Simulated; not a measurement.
# Mo2Bi2O8, r2SCAN: a self-consistent calculation at fixed positions

Program: an electronic-structure code (development build), plane waves with its own PAW datasets. The cell is a known structure type with other elements put in, then strained and with its atoms displaced. It was generated, and needn't be a real material.

## Input

Lengths are in Å, energies in eV and positions fractional. Keys for the starting density, mixing and convergence are left out.

```yaml
crystal:
  lattice:
    - [-0.11971, 5.449779, 0.056598]
    - [5.461289, -0.11971, -0.008209]
    - [2.679702, 2.603585, -5.957091]
  atoms:
    - { symbol: Mo, position: [0.387833, 0.113503, 0.760337] }
    - { symbol: Mo, position: [0.60482, 0.877048, 0.25178] }
    - { symbol: Bi, position: [0.880168, 0.622115, 0.750095] }
    - { symbol: Bi, position: [0.119717, 0.380355, 0.25855] }
    - { symbol: O, position: [0.141331, 0.250973, 0.92856] }
    - { symbol: O, position: [0.75365, 0.93986, 0.432635] }
    - { symbol: O, position: [0.463723, 0.793741, 0.909186] }
    - { symbol: O, position: [0.300537, 0.632071, 0.418853] }
    - { symbol: O, position: [0.859453, 0.752185, 0.073209] }
    - { symbol: O, position: [0.217187, 0.054508, 0.593752] }
    - { symbol: O, position: [0.577353, 0.202555, 0.066534] }
    - { symbol: O, position: [0.706217, 0.374572, 0.592843] }
kpoints:
  mp_grid: { grid: [4, 4, 3], shift: [0.0, 0.0, 0.0] }
magnetization:
  spin_polarized: false
scf:
  occupations: { method: gaussian, width: 0.0306 }
  lower_state_search: "off"
hamiltonian:
  pseudopotentials: { kind: paw }
  xc: r2scan
basis:
  ecutwfc: 500
```

## Result

- Free energy: -39304.6970 eV per cell, -3275.3914 eV per atom (its zero depends on the PAW datasets)
- Energy extrapolated to zero smearing: -39304.6958 eV per cell
- Valence electrons: 106
- k-points at the start of the run: 26
- Spin: not polarised

Electrons near each atom are the smooth valence density's integral over a sphere (radii in Å: Mo 1.40, Bi 1.40, O 0.95). The spheres may overlap, only waves up to 11 Å⁻¹ are summed, and the values aren't ionic charges.

| Atom | Electrons |
|---|---|
| Mo 1 | 13.67 |
| Mo 2 | 13.82 |
| Bi 3 | 12.42 |
| Bi 4 | 12.40 |
| O 5 | 5.68 |
| O 6 | 5.69 |
| O 7 | 5.72 |
| O 8 | 5.76 |
| O 9 | 5.67 |
| O 10 | 5.71 |
| O 11 | 5.72 |
| O 12 | 5.70 |

Long-wave Fourier components of the smooth valence density, as its integral over the cell times exp(-iG·r), in electrons:

| h k l | d, Å | Re | Im |
|---|---|---|---|
| 0 0 1 | 5.980 | 0.58 | 1.88 |
| 1 0 0 | 4.995 | -5.33 | 1.13 |
| 0 1 1 | 4.969 | 5.91 | -0.01 |
| 0 1 0 | 4.961 | 5.27 | 0.93 |
| 1 0 1 | 4.918 | 1.51 | 0.69 |
| 1 -1 0 | 3.942 | -2.30 | 1.27 |
| 1 1 1 | 3.773 | 1.55 | 0.47 |
| 1 -1 -1 | 3.317 | -33.6 | -1.89 |
| 1 -1 1 | 3.267 | 36.8 | -0.77 |
| 1 0 -1 | 3.249 | -4.66 | 0.72 |
| 0 1 2 | 3.223 | -4.16 | -0.82 |
| 0 1 -1 | 3.216 | -3.39 | -1.80 |
| 1 1 0 | 3.209 | -33.1 | -1.30 |
| 1 0 2 | 3.186 | 7.94 | -0.32 |

This state isn't known to be the ground state.
